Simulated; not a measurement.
# ZrN, r2SCAN: a self-consistent calculation at fixed positions

Program: an electronic-structure code (development build), plane waves with its own PAW datasets. The cell is a known structure type with other elements put in, then strained and with its atoms displaced. It was generated, and needn't be a real material.

## Input

Lengths are in Å, energies in eV and positions fractional. Keys for the starting density, mixing and convergence are left out.

```yaml
crystal:
  lattice:
    - [-0.008014, 2.23893, 2.216008]
    - [2.193126, 0.014916, 2.193077]
    - [2.200221, 2.223094, 0.007822]
  atoms:
    - { symbol: Zr, position: [0.593204, 0.391651, 0.534719] }
    - { symbol: "N", position: [0.060442, 0.983225, 0.024358] }
kpoints:
  mp_grid: { grid: [7, 7, 7], shift: [0.5, 0.0, 0.0] }
magnetization:
  spin_polarized: false
scf:
  occupations: { method: fermi_dirac, width: 0.0998 }
  lower_state_search: "off"
hamiltonian:
  pseudopotentials: { kind: paw }
  xc: r2scan
basis:
  ecutwfc: 500
```

## Result

- Free energy: -4582.9981 eV per cell, -2291.4990 eV per atom (its zero depends on the PAW datasets)
- Energy extrapolated to zero smearing: -4582.9883 eV per cell
- Valence electrons: 17
- k-points at the start of the run: 172
- Spin: not polarised

Electrons near each atom are the smooth valence density's integral over a sphere (radii in Å: Zr 1.40, N 1.02). The spheres may overlap, only waves up to 11 Å⁻¹ are summed, and the values aren't ionic charges.

| Atom | Electrons |
|---|---|
| Zr 1 | 10.77 |
| N 2 | 5.22 |

Long-wave Fourier components of the smooth valence density, as the integral over the cell of the density times exp(-iG·r), in electrons:

| h k l | d, Å | Re | Im |
|---|---|---|---|
| 1 0 0 | 2.568 | -1.25 | 1.58 |
| 1 1 1 | 2.555 | -2.08 | -0.67 |
| 0 0 1 | 2.543 | -1.74 | 0.59 |
| 0 1 0 | 2.533 | -0.76 | -2.72 |
| 1 0 1 | 2.223 | 4.90 | -4.10 |
| 0 1 1 | 2.201 | 5.91 | 1.57 |
| 1 1 0 | 2.200 | 6.21 | -0.32 |
| 2 1 1 | 1.575 | 2.10 | -1.97 |
| 1 -1 0 | 1.564 | 1.59 | -2.08 |
| 1 1 2 | 1.564 | 2.52 | -1.21 |
| 1 0 -1 | 1.561 | 2.65 | -0.83 |
| 0 1 -1 | 1.553 | 2.15 | 1.52 |
| 1 2 1 | 1.551 | 2.45 | 0.41 |
| 2 0 1 | 1.344 | 0.28 | 0.28 |

This state isn't known to be the ground state.
